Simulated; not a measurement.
# MgSe, a composed functional: a self-consistent calculation at fixed positions

Program: an electronic-structure code (development build), plane waves with its own PAW datasets. The cell is a known structure type with other elements put in, at an estimated volume. It was generated, and needn't be a real material.

## Input

Lengths are in Å, energies in eV and positions fractional. Keys for the starting density, mixing and convergence are left out.

```yaml
crystal:
  lattice:
    - [0.0, 2.712153, 2.712153]
    - [2.712153, 0.0, 2.712153]
    - [2.712153, 2.712153, 0.0]
  atoms:
    - { symbol: Mg, position: [0.0, 0.0, 0.0] }
    - { symbol: Se, position: [0.5, 0.5, 0.5] }
kpoints:
  mp_grid: { grid: [4, 4, 4], shift: [0, 0, 0] }
magnetization:
  spin_polarized: false
scf:
  occupations: { method: fermi_dirac }
hamiltonian:
  pseudopotentials: { kind: paw }
  xc:
    exchange: pbe
    correlation: pbe
    exx: { coeff: 0.406, omega: 0.181 }
basis:
  ecutwfc: 420
```

## Result

The hybrid ran on the mesh above. Its free energy and density were then corrected to a 6×6×6 mesh, by adding the change that a PBE run showed between the two meshes.

- Free energy: -7398.7004 eV per cell, -3699.3502 eV per atom (its zero depends on the PAW datasets)
- Valence electrons: 26
- k-points at the start of the run: 8
- Spin: not polarised

Electrons near each atom are the smooth valence density's integral over a sphere (radii in Å: Mg 1.40, Se 1.40). The spheres may overlap, only waves up to 11 Å⁻¹ are summed, and the values aren't ionic charges.

| Atom | Electrons |
|---|---|
| Mg 1 | 8.93 |
| Se 2 | 15.26 |

Long-wave Fourier components of the smooth valence density, as its integral over the cell times exp(-iG·r), in electrons:

| h k l | d, Å | Re | Im |
|---|---|---|---|
| 0 0 1 | 3.132 | -4.11 | 0.00 |
| 0 1 0 | 3.132 | -4.11 | 0.00 |
| 1 0 0 | 3.132 | -4.11 | 0.00 |
| 1 1 1 | 3.132 | -4.11 | 0.00 |
| 0 1 1 | 2.712 | 16.9 | 0.00 |
| 1 0 1 | 2.712 | 16.9 | 0.00 |
| 1 1 0 | 2.712 | 16.9 | 0.00 |
| 0 1 -1 | 1.918 | 13.0 | 0.00 |
| 1 0 -1 | 1.918 | 13.0 | 0.00 |
| 1 1 2 | 1.918 | 13.0 | 0.00 |
| 1 2 1 | 1.918 | 13.0 | 0.00 |
| 1 -1 0 | 1.918 | 13.0 | 0.00 |
| 2 1 1 | 1.918 | 13.0 | 0.00 |
| 0 1 2 | 1.635 | -1.19 | 0.00 |

This state isn't known to be the ground state.
